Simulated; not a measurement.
# CsTiO3, B3LYP: a self-consistent calculation at fixed positions

Program: an electronic-structure code (development build), plane waves with its own PAW datasets. The cell is a known structure type with other elements put in, at an estimated volume. It was generated, and needn't be a real material.

## Input

Lengths are in Å, energies in eV and positions fractional. Keys for the starting density, mixing and convergence are left out.

```yaml
crystal:
  lattice:
    - [4.15562716, 0.0, 0.0]
    - [0.01182073, 4.15560626, 0.0]
    - [0.01182073, 0.01178989, 4.15559631]
  atoms:
    - { symbol: Cs, position: [0.0, 0.0, 0.0] }
    - { symbol: Ti, position: [0.4845, 0.4845, 0.4845], spin: 1.0 }
    - { symbol: O, position: [0.5086, 0.5086, 0.0175] }
    - { symbol: O, position: [0.0175, 0.5086, 0.5086] }
    - { symbol: O, position: [0.5086, 0.0175, 0.5086] }
kpoints:
  mp_grid: { grid: [4, 4, 4], shift: [0, 0, 0] }
magnetization:
  spin_polarized: true
scf:
  occupations: { method: cold, width: 0.1405 }
hamiltonian:
  pseudopotentials: { kind: paw }
  xc: b3lyp
basis:
  ecutwfc: 420
```

## Result

- Free energy: -9902.3202 eV per cell, -1980.4640 eV per atom (its zero depends on the PAW datasets)
- Energy extrapolated to zero smearing: -9902.3210 eV per cell
- Valence electrons: 39
- k-points at the start of the run: 13
- Spin: collinear
- Total spin moment of the cell: about 1.0 μB

Electrons near each atom are the smooth valence density's integral over a sphere (radii in Å: Cs 1.40, Ti 1.40, O 0.95). The spheres may overlap, only waves up to 11 Å⁻¹ are summed, and the values aren't ionic charges. The spin moments are the program's own, from other spheres that don't overlap.

| Atom | Electrons | Spin moment, μB |
|---|---|---|
| Cs 1 | 6.80 | 0.05 |
| Ti 2 | 11.26 | -0.14 |
| O 3 | 5.61 | 0.32 |
| O 4 | 5.59 | 0.42 |
| O 5 | 5.61 | 0.32 |

Long-wave Fourier components of the smooth valence density, as its integral over the cell times exp(-iG·r), in electrons:

| h k l | d, Å | Re | Im |
|---|---|---|---|
| 0 0 1 | 4.156 | -8.87 | -0.89 |
| 0 1 0 | 4.156 | -8.87 | -0.89 |
| 1 0 0 | 4.156 | -8.98 | -0.88 |
| 0 1 1 | 2.943 | 5.37 | 2.38 |
| 1 0 1 | 2.943 | 5.37 | 2.38 |
| 1 1 0 | 2.943 | 5.37 | 2.38 |
| 1 0 -1 | 2.934 | 5.40 | 0.00 |
| 1 -1 0 | 2.934 | 5.40 | 0.00 |
| 0 1 -1 | 2.934 | 5.44 | 0.00 |
| 1 1 1 | 2.406 | 7.00 | -4.20 |
| 1 1 -1 | 2.397 | 7.02 | -1.41 |
| 1 -1 1 | 2.397 | 7.02 | -1.41 |
| 1 -1 -1 | 2.397 | 6.95 | 1.41 |
| 0 0 2 | 2.078 | 15.0 | -0.43 |

This state isn't known to be the ground state. A hybrid can settle in a wrong state on a partly filled d or f shell, so these values are doubtful.
